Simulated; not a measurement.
# TeO2Sb2, PBE: a self-consistent calculation at fixed positions

Program: an electronic-structure code (development build), plane waves with its own PAW datasets. The cell is a known structure type with other elements put in, at an estimated volume. It was generated, and needn't be a real material.

## Input

Lengths are in Å, energies in eV and positions fractional. Keys for the starting density, mixing and convergence are left out.

```yaml
crystal:
  lattice:
    - [0.0, 3.947785, 0.0]
    - [3.947785, 0.0, 0.0]
    - [1.973892, 1.973892, -6.253989]
  atoms:
    - { symbol: Te, position: [0.0, 0.0, 0.0] }
    - { symbol: O, position: [0.25, 0.75, 0.5] }
    - { symbol: O, position: [0.75, 0.25, 0.5] }
    - { symbol: Sb, position: [0.34045, 0.34045, 0.3191] }
    - { symbol: Sb, position: [0.65955, 0.65955, 0.6809] }
kpoints:
  mp_grid: { grid: [5, 5, 3], shift: [0.5, 0.5, 0.5] }
magnetization:
  spin_polarized: false
scf:
  occupations: { method: fermi_dirac }
  lower_state_search: "off"
hamiltonian:
  pseudopotentials: { kind: paw }
  xc: pbe
basis:
  ecutwfc: 420
```

## Result

- Free energy: -21082.5505 eV per cell, -4216.5101 eV per atom (its zero depends on the PAW datasets)
- Energy extrapolated to zero smearing: -21082.5435 eV per cell
- Valence electrons: 58
- k-points at the start of the run: 24
- Spin: not polarised

Electrons near each atom are the smooth valence density's integral over a sphere (radii in Å: Te 1.40, O 0.95, Sb 1.40). The spheres may overlap, only waves up to 11 Å⁻¹ are summed, and the values aren't ionic charges.

| Atom | Electrons |
|---|---|
| Te 1 | 14.07 |
| O 2 | 5.64 |
| O 3 | 5.64 |
| Sb 4 | 12.86 |
| Sb 5 | 12.86 |

Long-wave Fourier components of the smooth valence density, as its integral over the cell times exp(-iG·r), in electrons:

| h k l | d, Å | Re | Im |
|---|---|---|---|
| 0 0 1 | 6.254 | -7.97 | 0.00 |
| 0 1 0 | 3.765 | 0.08 | 0.00 |
| 0 1 1 | 3.765 | 0.08 | 0.00 |
| 1 0 0 | 3.765 | 0.08 | 0.00 |
| 1 0 1 | 3.765 | 0.08 | 0.00 |
| 0 0 2 | 3.127 | 7.06 | 0.00 |
| 0 1 2 | 2.867 | 25.7 | 0.00 |
| 0 1 -1 | 2.867 | 25.7 | 0.00 |
| 1 0 2 | 2.867 | 25.7 | 0.00 |
| 1 0 -1 | 2.867 | 25.7 | 0.00 |
| 1 1 1 | 2.792 | 16.8 | 0.00 |
| 1 -1 0 | 2.792 | 16.8 | 0.00 |
| 1 1 2 | 2.549 | 9.53 | 0.00 |
| 1 1 0 | 2.549 | 9.53 | 0.00 |

This state isn't known to be the ground state.
